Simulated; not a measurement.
# Mo4Se8C, r2SCAN: a self-consistent calculation at fixed positions

Program: an electronic-structure code (development build), plane waves with its own PAW datasets. The cell is a crystal's, with a point defect. It was generated, and needn't be a real material.

## Input

Lengths are in Å, energies in eV and positions fractional. Keys for the starting density, mixing and convergence are left out.

```yaml
crystal:
  lattice:
    - [0.005469, 5.097932, 5.092426]
    - [5.115602, -0.007039, 5.104934]
    - [5.115844, 5.110683, -0.007282]
  atoms:
    - { symbol: Mo, position: [0.365688, 0.387289, 0.374877] }
    - { symbol: Mo, position: [0.82438, 0.41542, 0.388653] }
    - { symbol: Se, position: [0.401953, 0.41654, 0.801472] }
    - { symbol: Mo, position: [0.360906, 0.781294, 0.46088] }
    - { symbol: Se, position: [0.639282, 0.590248, 0.644477] }
    - { symbol: Mo, position: [0.088696, 0.584728, 0.702313] }
    - { symbol: Se, position: [0.641196, 0.63386, 0.083594] }
    - { symbol: Se, position: [0.593932, 0.11842, 0.658984] }
    - { symbol: Se, position: [0.135274, 0.139743, 0.144369] }
    - { symbol: Se, position: [0.612505, 0.110507, 0.170874] }
    - { symbol: Se, position: [0.183674, 0.150344, 0.586564] }
    - { symbol: Se, position: [0.18132, 0.625382, 0.109763] }
    - { symbol: C, position: [0.991776, 0.999976, 0.995112] }
kpoints:
  mp_grid: { grid: [3, 3, 3], shift: [0.0, 0.5, 0.5] }
magnetization:
  spin_polarized: false
scf:
  occupations: { method: fermi_dirac }
  lower_state_search: "off"
hamiltonian:
  pseudopotentials: { kind: paw }
  xc: r2scan
total_charge: -1
basis:
  ecutwfc: 500
```

## Result

- Free energy: -63925.5194 eV per cell, -4917.3476 eV per atom (its zero depends on the PAW datasets)
- Energy extrapolated to zero smearing: -63925.3889 eV per cell
- Valence electrons: 189
- k-points at the start of the run: 14
- Spin: not polarised

Electrons near each atom are the smooth valence density's integral over a sphere (radii in Å: Mo 1.40, Se 1.40, C 1.06). The spheres may overlap, only waves up to 11 Å⁻¹ are summed, and the values aren't ionic charges.

| Atom | Electrons |
|---|---|
| Mo 1 | 13.19 |
| Mo 2 | 12.75 |
| Se 3 | 15.84 |
| Mo 4 | 12.81 |
| Se 5 | 15.79 |
| Mo 6 | 12.86 |
| Se 7 | 15.13 |
| Se 8 | 15.17 |
| Se 9 | 15.00 |
| Se 10 | 15.12 |
| Se 11 | 15.45 |
| Se 12 | 15.25 |
| C 13 | 3.22 |

Long-wave Fourier components of the smooth valence density, as its integral over the cell times exp(-iG·r), in electrons:

| h k l | d, Å | Re | Im |
|---|---|---|---|
| 0 0 1 | 5.906 | -14.0 | -3.50 |
| 0 1 0 | 5.905 | -28.4 | -16.2 |
| 1 1 1 | 5.894 | -9.97 | 13.4 |
| 1 0 0 | 5.886 | -27.9 | -19.2 |
| 0 1 1 | 5.113 | 1.46 | 0.12 |
| 1 0 1 | 5.108 | 10.1 | -4.99 |
| 1 1 0 | 5.102 | 1.64 | 1.12 |
| 0 1 -1 | 3.617 | 3.08 | 18.9 |
| 1 1 2 | 3.616 | -3.26 | -20.8 |
| 1 2 1 | 3.614 | 4.30 | -8.99 |
| 1 -1 0 | 3.612 | 11.0 | -1.55 |
| 1 0 -1 | 3.610 | 7.45 | 11.2 |
| 2 1 1 | 3.603 | 4.22 | -10.3 |
| 1 0 2 | 3.084 | 11.3 | -4.79 |

This state isn't known to be the ground state.
